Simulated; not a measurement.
# SnTaO3Pd2N2Br2, PBE: a self-consistent calculation at fixed positions

Program: an electronic-structure code (development build), plane waves with its own PAW datasets. The cell is a stack of two films. It was generated, and needn't be a real material.

## Input

Lengths are in Å, energies in eV and positions fractional. Keys for the starting density, mixing and convergence are left out.

```yaml
crystal:
  lattice:
    - [3.624095, 0.042029, -0.06412]
    - [-0.045016, -4.046947, -0.070199]
    - [-0.224761, 0.229741, 13.265744]
  atoms:
    - { symbol: Sn, position: [0.908263, 0.083271, 0.086256] }
    - { symbol: Ta, position: [0.457301, 0.575114, 0.247756] }
    - { symbol: O, position: [0.377818, 0.071751, 0.222937] }
    - { symbol: O, position: [0.962582, 0.631213, 0.246137] }
    - { symbol: O, position: [0.409588, 0.627593, 0.096671] }
    - { symbol: Pd, position: [0.830158, 0.915261, 0.542953] }
    - { symbol: Pd, position: [0.329971, 0.437695, 0.417585] }
    - { symbol: "N", position: [0.326229, 0.896143, 0.457503] }
    - { symbol: "N", position: [0.837135, 0.436325, 0.511438] }
    - { symbol: Br, position: [0.339506, 0.940633, 0.70067] }
    - { symbol: Br, position: [0.794238, 0.422676, 0.912622] }
kpoints:
  mp_grid: { grid: [5, 5, 2], shift: [0.0, 0.5, 0.5] }
magnetization:
  spin_polarized: false
scf:
  occupations: { method: fermi_dirac }
  lower_state_search: "off"
hamiltonian:
  pseudopotentials: { kind: paw }
  xc: pbe
basis:
  ecutwfc: 420
```

## Result

- Free energy: -37934.3367 eV per cell, -3448.5761 eV per atom (its zero depends on the PAW datasets)
- Energy extrapolated to zero smearing: -37934.2362 eV per cell
- Valence electrons: 105
- k-points at the start of the run: 25
- Spin: not polarised

Electrons near each atom are the smooth valence density's integral over a sphere (radii in Å: Sn 1.40, Ta 1.40, O 0.95, Pd 1.40, N 1.02, Br 1.40). The spheres may overlap, only waves up to 11 Å⁻¹ are summed, and the values aren't ionic charges.

| Atom | Electrons |
|---|---|
| Sn 1 | 11.94 |
| Ta 2 | 12.25 |
| O 3 | 5.71 |
| O 4 | 5.97 |
| O 5 | 5.58 |
| Pd 6 | 17.41 |
| Pd 7 | 17.64 |
| N 8 | 4.74 |
| N 9 | 4.66 |
| Br 10 | 5.90 |
| Br 11 | 5.95 |

Long-wave Fourier components of the smooth valence density, as its integral over the cell times exp(-iG·r), in electrons:

| h k l | d, Å | Re | Im |
|---|---|---|---|
| 0 0 1 | 13.254 | -20.3 | -29.5 |
| 0 0 2 | 6.627 | 14.3 | -9.33 |
| 0 0 3 | 4.418 | -18.9 | -0.88 |
| 0 1 0 | 4.044 | -2.77 | 6.22 |
| 0 1 -1 | 3.907 | -0.02 | -20.3 |
| 0 1 1 | 3.831 | 1.63 | 7.42 |
| 1 0 0 | 3.622 | -3.38 | -1.68 |
| 1 0 -1 | 3.525 | 15.0 | -3.97 |
| 0 1 -2 | 3.508 | -0.57 | 19.5 |
| 1 0 1 | 3.463 | -8.54 | 12.7 |
| 0 1 2 | 3.399 | 13.8 | -26.9 |
| 0 0 4 | 3.313 | 11.1 | 1.70 |
| 1 0 -2 | 3.226 | -1.50 | 21.7 |
| 1 0 2 | 3.132 | 24.1 | 3.66 |

This state isn't known to be the ground state.
